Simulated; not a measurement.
# MnGa7N8, r2SCAN: a self-consistent calculation at fixed positions

Program: an electronic-structure code (development build), plane waves with its own PAW datasets. The cell is a crystal's, with a point defect. It was generated, and needn't be a real material.

## Input

Lengths are in Å, energies in eV and positions fractional. Keys for the starting density, mixing and convergence are left out.

```yaml
crystal:
  lattice:
    - [0.0, 4.4865997, 4.4865997]
    - [4.4865997, 0.0, 4.4865997]
    - [4.4865997, 4.4865997, 0.0]
  atoms:
    - { symbol: Mn, position: [0.0, 0.0, 0.0] }
    - { symbol: Ga, position: [0.0, 0.0, 0.5] }
    - { symbol: Ga, position: [0.0, 0.5, 0.0] }
    - { symbol: Ga, position: [0.0, 0.5, 0.5] }
    - { symbol: Ga, position: [0.5, 0.0, 0.0] }
    - { symbol: Ga, position: [0.5, 0.0, 0.5] }
    - { symbol: Ga, position: [0.5, 0.5, 0.0] }
    - { symbol: Ga, position: [0.5, 0.5, 0.5] }
    - { symbol: "N", position: [0.128850022, 0.128850022, 0.128850022] }
    - { symbol: "N", position: [0.128850022, 0.128850022, 0.613449934] }
    - { symbol: "N", position: [0.128850022, 0.613449934, 0.128850022] }
    - { symbol: "N", position: [0.125, 0.625, 0.625] }
    - { symbol: "N", position: [0.613449934, 0.128850022, 0.128850022] }
    - { symbol: "N", position: [0.625, 0.125, 0.625] }
    - { symbol: "N", position: [0.625, 0.625, 0.125] }
    - { symbol: "N", position: [0.625, 0.625, 0.625] }
kpoints:
  mp_grid: { grid: [4, 4, 4], shift: [0.0, 0.0, 0.0] }
magnetization:
  spin_polarized: true
  initial_magnetization: 4.0
scf:
  occupations: { method: gaussian, width: 0.0717 }
hamiltonian:
  pseudopotentials: { kind: paw }
  xc: r2scan
basis:
  ecutwfc: 500
```

## Result

- Free energy: -33523.3657 eV per cell, -2095.2104 eV per atom (its zero depends on the PAW datasets)
- Energy extrapolated to zero smearing: -33523.3615 eV per cell
- Valence electrons: 146
- k-points at the start of the run: 8
- Spin: collinear
- Total spin moment of the cell: about -4.0 μB

Electrons near each atom are the smooth valence density's integral over a sphere (radii in Å: Mn 1.40, Ga 1.40, N 1.02). The spheres may overlap, only waves up to 11 Å⁻¹ are summed, and the values aren't ionic charges. The spin moments are the program's own, from other spheres that don't overlap.

| Atom | Electrons | Spin moment, μB |
|---|---|---|
| Mn 1 | 14.91 | -3.38 |
| Ga 2 | 13.08 | -0.01 |
| Ga 3 | 13.08 | -0.01 |
| Ga 4 | 13.08 | -0.01 |
| Ga 5 | 13.08 | -0.01 |
| Ga 6 | 13.08 | -0.01 |
| Ga 7 | 13.08 | -0.01 |
| Ga 8 | 13.04 | 0.00 |
| N 9 | 5.05 | 0.03 |
| N 10 | 5.05 | 0.03 |
| N 11 | 5.05 | 0.03 |
| N 12 | 5.05 | 0.00 |
| N 13 | 5.05 | 0.03 |
| N 14 | 5.05 | 0.00 |
| N 15 | 5.05 | 0.00 |
| N 16 | 5.05 | 0.00 |

Long-wave Fourier components of the smooth valence density, as its integral over the cell times exp(-iG·r), in electrons:

| h k l | d, Å | Re | Im |
|---|---|---|---|
| 0 0 1 | 5.181 | 1.29 | -0.47 |
| 0 1 0 | 5.181 | 1.29 | -0.47 |
| 1 0 0 | 5.181 | 1.29 | -0.47 |
| 1 1 1 | 5.181 | 1.29 | 0.47 |
| 0 1 1 | 4.487 | 0.81 | 0.00 |
| 1 0 1 | 4.487 | 0.81 | 0.00 |
| 1 1 0 | 4.487 | 0.81 | 0.00 |
| 0 1 -1 | 3.172 | 1.40 | 0.00 |
| 1 0 -1 | 3.172 | 1.40 | 0.00 |
| 1 1 2 | 3.172 | 1.40 | 0.00 |
| 1 2 1 | 3.172 | 1.40 | 0.00 |
| 1 -1 0 | 3.172 | 1.40 | 0.00 |
| 2 1 1 | 3.172 | 1.40 | 0.00 |
| 0 1 2 | 2.705 | 1.05 | 0.16 |

This state isn't known to be the ground state.
